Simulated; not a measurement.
# Cl4Na, LDA: a self-consistent calculation at fixed positions

Program: an electronic-structure code (development build), plane waves with its own PAW datasets. The cell is a known structure type with other elements put in, then strained and with its atoms displaced. It was generated, and needn't be a real material.

## Input

Lengths are in Å, energies in eV and positions fractional. Keys for the starting density, mixing and convergence are left out.

```yaml
crystal:
  lattice:
    - [-0.001685, 4.696045, -0.003308]
    - [4.690063, -0.001685, -0.002128]
    - [2.347008, 2.351563, -6.230419]
  atoms:
    - { symbol: Cl, position: [0.33356, 0.456422, 0.192482] }
    - { symbol: Cl, position: [0.697, 0.646112, 0.783781] }
    - { symbol: Na, position: [0.027941, 0.012049, 0.975711] }
    - { symbol: Cl, position: [0.751855, 0.270155, 0.53349] }
    - { symbol: Cl, position: [0.275522, 0.712573, 0.491448] }
kpoints:
  mp_grid: { grid: [4, 4, 3], shift: [0.5, 0.0, 0.0] }
magnetization:
  spin_polarized: false
scf:
  occupations: { method: fermi_dirac, width: 0.0195 }
  lower_state_search: "off"
hamiltonian:
  pseudopotentials: { kind: paw }
  xc: lda
basis:
  ecutwfc: 420
```

## Result

- Free energy: -5643.3338 eV per cell, -1128.6668 eV per atom (its zero depends on the PAW datasets)
- Energy extrapolated to zero smearing: -5643.3288 eV per cell
- Valence electrons: 37
- k-points at the start of the run: 24
- Spin: not polarised

Electrons near each atom are the smooth valence density's integral over a sphere (radii in Å: Cl 1.28, Na 1.40). The spheres may overlap, only waves up to 11 Å⁻¹ are summed, and the values aren't ionic charges.

| Atom | Electrons |
|---|---|
| Cl 1 | 5.96 |
| Cl 2 | 5.95 |
| Na 3 | 8.04 |
| Cl 4 | 5.96 |
| Cl 5 | 5.95 |

Long-wave Fourier components of the smooth valence density, as its integral over the cell times exp(-iG·r), in electrons:

| h k l | d, Å | Re | Im |
|---|---|---|---|
| 0 0 1 | 6.228 | -0.60 | 2.38 |
| 1 0 1 | 4.396 | -3.07 | 0.15 |
| 1 0 0 | 4.392 | 2.36 | -0.86 |
| 0 1 1 | 4.391 | 2.94 | 2.45 |
| 0 1 0 | 4.388 | -2.30 | 1.94 |
| 1 -1 0 | 3.320 | 5.69 | 1.84 |
| 1 1 1 | 3.317 | 5.78 | -2.18 |
| 0 0 2 | 3.114 | 7.23 | 0.01 |
| 1 0 2 | 3.113 | 6.79 | 0.52 |
| 0 1 2 | 3.110 | 6.15 | 1.49 |
| 1 0 -1 | 3.108 | 13.2 | -3.10 |
| 0 1 -1 | 3.107 | 8.77 | -2.18 |
| 1 -1 1 | 2.930 | 17.5 | 0.37 |
| 1 1 2 | 2.930 | 16.9 | -2.00 |

This state isn't known to be the ground state.
